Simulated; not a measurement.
# BaAgC2O6, r2SCAN: a self-consistent calculation at fixed positions

Program: an electronic-structure code (development build), plane waves with its own PAW datasets. The cell is a known structure type with other elements put in, at an estimated volume. It was generated, and needn't be a real material.

## Input

Lengths are in Å, energies in eV and positions fractional. Keys for the starting density, mixing and convergence are left out.

```yaml
crystal:
  lattice:
    - [5.117334, 0.0, 0.0]
    - [-2.558667, 4.431742, 0.0]
    - [0.0, -2.954491, 5.696117]
  atoms:
    - { symbol: Ba, position: [0.0, 0.0, 0.0] }
    - { symbol: Ag, position: [0.5, 0.0, 0.5] }
    - { symbol: C, position: [0.2391, 0.4782, 0.7173] }
    - { symbol: C, position: [0.7609, 0.5218, 0.2827] }
    - { symbol: O, position: [0.3883, 0.3377, 0.726] }
    - { symbol: O, position: [0.3883, 0.7766, 0.726] }
    - { symbol: O, position: [0.9494, 0.3377, 0.726] }
    - { symbol: O, position: [0.6117, 0.6623, 0.274] }
    - { symbol: O, position: [0.0506, 0.6623, 0.274] }
    - { symbol: O, position: [0.6117, 0.2234, 0.274] }
kpoints:
  mp_grid: { grid: [4, 5, 3], shift: [0.5, 0.0, 0.5] }
magnetization:
  spin_polarized: false
scf:
  occupations: { method: fermi_dirac, width: 0.0823 }
  lower_state_search: "off"
hamiltonian:
  pseudopotentials: { kind: paw }
  xc: r2scan
basis:
  ecutwfc: 500
```

## Result

- Free energy: -17482.9446 eV per cell, -1748.2945 eV per atom (its zero depends on the PAW datasets)
- Energy extrapolated to zero smearing: -17482.8985 eV per cell
- Valence electrons: 73
- k-points at the start of the run: 30
- Spin: not polarised

Electrons near each atom are the smooth valence density's integral over a sphere (radii in Å: Ba 1.40, Ag 1.40, C 1.06, O 0.95). The spheres may overlap, only waves up to 11 Å⁻¹ are summed, and the values aren't ionic charges.

| Atom | Electrons |
|---|---|
| Ba 1 | 7.28 |
| Ag 2 | 18.36 |
| C 3 | 5.83 |
| C 4 | 5.83 |
| O 5 | 5.98 |
| O 6 | 5.98 |
| O 7 | 5.98 |
| O 8 | 5.98 |
| O 9 | 5.98 |
| O 10 | 5.98 |

Long-wave Fourier components of the smooth valence density, as its integral over the cell times exp(-iG·r), in electrons:

| h k l | d, Å | Re | Im |
|---|---|---|---|
| 0 0 1 | 5.696 | -15.9 | 0.00 |
| 0 1 -1 | 4.290 | -15.4 | 0.00 |
| 1 0 0 | 4.290 | -15.4 | 0.00 |
| 1 -1 0 | 4.290 | -15.4 | 0.00 |
| 0 1 0 | 3.934 | 5.67 | 0.00 |
| 1 0 -1 | 3.934 | 5.67 | 0.00 |
| 1 -1 1 | 3.934 | 5.67 | 0.00 |
| 0 1 -2 | 3.076 | 29.9 | 0.00 |
| 1 0 1 | 3.076 | 29.9 | 0.00 |
| 1 -1 -1 | 3.076 | 29.9 | 0.00 |
| 0 0 2 | 2.848 | -13.3 | 0.00 |
| 0 1 1 | 2.706 | -0.66 | 0.00 |
| 1 0 -2 | 2.706 | -0.66 | 0.00 |
| 1 -1 2 | 2.706 | -0.66 | 0.00 |

This state isn't known to be the ground state.
